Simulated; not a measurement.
# Rb2Ru2Cl6, a composed functional +U: a self-consistent calculation at fixed positions

Program: an electronic-structure code (development build), plane waves with its own PAW datasets. The cell is a known structure type with other elements put in, then strained and with its atoms displaced. It was generated, and needn't be a real material.

## Input

Lengths are in Å, energies in eV and positions fractional. Keys for the starting density, mixing and convergence are left out.

```yaml
crystal:
  lattice:
    - [3.75909, 6.205084, -0.140921]
    - [-3.506757, 6.059399, -0.060675]
    - [-0.066606, -0.096607, 6.030588]
  atoms:
    - { symbol: Rb, position: [0.282526, 0.307668, 0.757833] }
    - { symbol: Rb, position: [0.62073, 0.689774, 0.257327] }
    - { symbol: Ru, position: [0.011097, 0.959863, 0.018133] }
    - { symbol: Ru, position: [0.97456, 0.029478, 0.50923] }
    - { symbol: Cl, position: [0.15635, 0.15039, 0.220586] }
    - { symbol: Cl, position: [0.795873, 0.322944, 0.721722] }
    - { symbol: Cl, position: [0.68739, 0.16263, 0.254542] }
    - { symbol: Cl, position: [0.797931, 0.898155, 0.696833] }
    - { symbol: Cl, position: [0.177349, 0.708587, 0.222226] }
    - { symbol: Cl, position: [0.328006, 0.806603, 0.78396] }
kpoints:
  mp_grid: { grid: [3, 3, 3], shift: [0.0, 0.0, 0.0] }
magnetization:
  spin_polarized: false
scf:
  occupations: { method: cold, width: 0.1738 }
  lower_state_search: "off"
hamiltonian:
  pseudopotentials: { kind: paw }
  xc: { exchange: r2scan, correlation: pbesol }
  hubbard:
    projectors: all-electron-ortho-atomic
    sites: [{ species: Ru, l: d, u_eff: 3.19 }]
basis:
  ecutwfc: 500
```

## Result

- Free energy: -24892.7315 eV per cell, -2489.2731 eV per atom (its zero depends on the PAW datasets)
- Energy extrapolated to zero smearing: -24892.7315 eV per cell
- Valence electrons: 92
- k-points at the start of the run: 14
- Spin: not polarised

Electrons near each atom are the smooth valence density's integral over a sphere (radii in Å: Rb 1.40, Ru 1.40, Cl 1.28). The spheres may overlap, only waves up to 11 Å⁻¹ are summed, and the values aren't ionic charges.

| Atom | Electrons |
|---|---|
| Rb 1 | 7.45 |
| Rb 2 | 7.46 |
| Ru 3 | 15.36 |
| Ru 4 | 15.16 |
| Cl 5 | 6.32 |
| Cl 6 | 6.36 |
| Cl 7 | 6.32 |
| Cl 8 | 6.38 |
| Cl 9 | 6.67 |
| Cl 10 | 6.26 |

Eigenvalues of the Hubbard occupation matrices (for one spin):

- Ru 3 4d: 0.25 0.33 0.98 0.98 0.99
- Ru 4 4d: 0.26 0.30 0.98 0.99 0.99

Long-wave Fourier components of the smooth valence density, as its integral over the cell times exp(-iG·r), in electrons:

| h k l | d, Å | Re | Im |
|---|---|---|---|
| 1 0 0 | 6.359 | 25.5 | 0.55 |
| 0 1 0 | 6.139 | 31.3 | 0.52 |
| 1 1 0 | 6.126 | 31.3 | -0.43 |
| 0 0 1 | 6.027 | 0.15 | -1.10 |
| 1 0 -1 | 4.453 | -0.76 | -8.46 |
| 1 1 -1 | 4.366 | 3.51 | 3.84 |
| 0 1 1 | 4.305 | 4.36 | 4.27 |
| 1 0 1 | 4.300 | 0.51 | -8.53 |
| 0 1 -1 | 4.297 | -5.45 | 7.24 |
| 1 1 1 | 4.230 | -2.51 | -2.29 |
| 1 -1 0 | 3.630 | 21.1 | 5.29 |
| 2 1 0 | 3.622 | 20.8 | 7.92 |
| 1 2 0 | 3.500 | 22.3 | 8.56 |
| 2 0 0 | 3.179 | 0.85 | -2.70 |

This state isn't known to be the ground state.
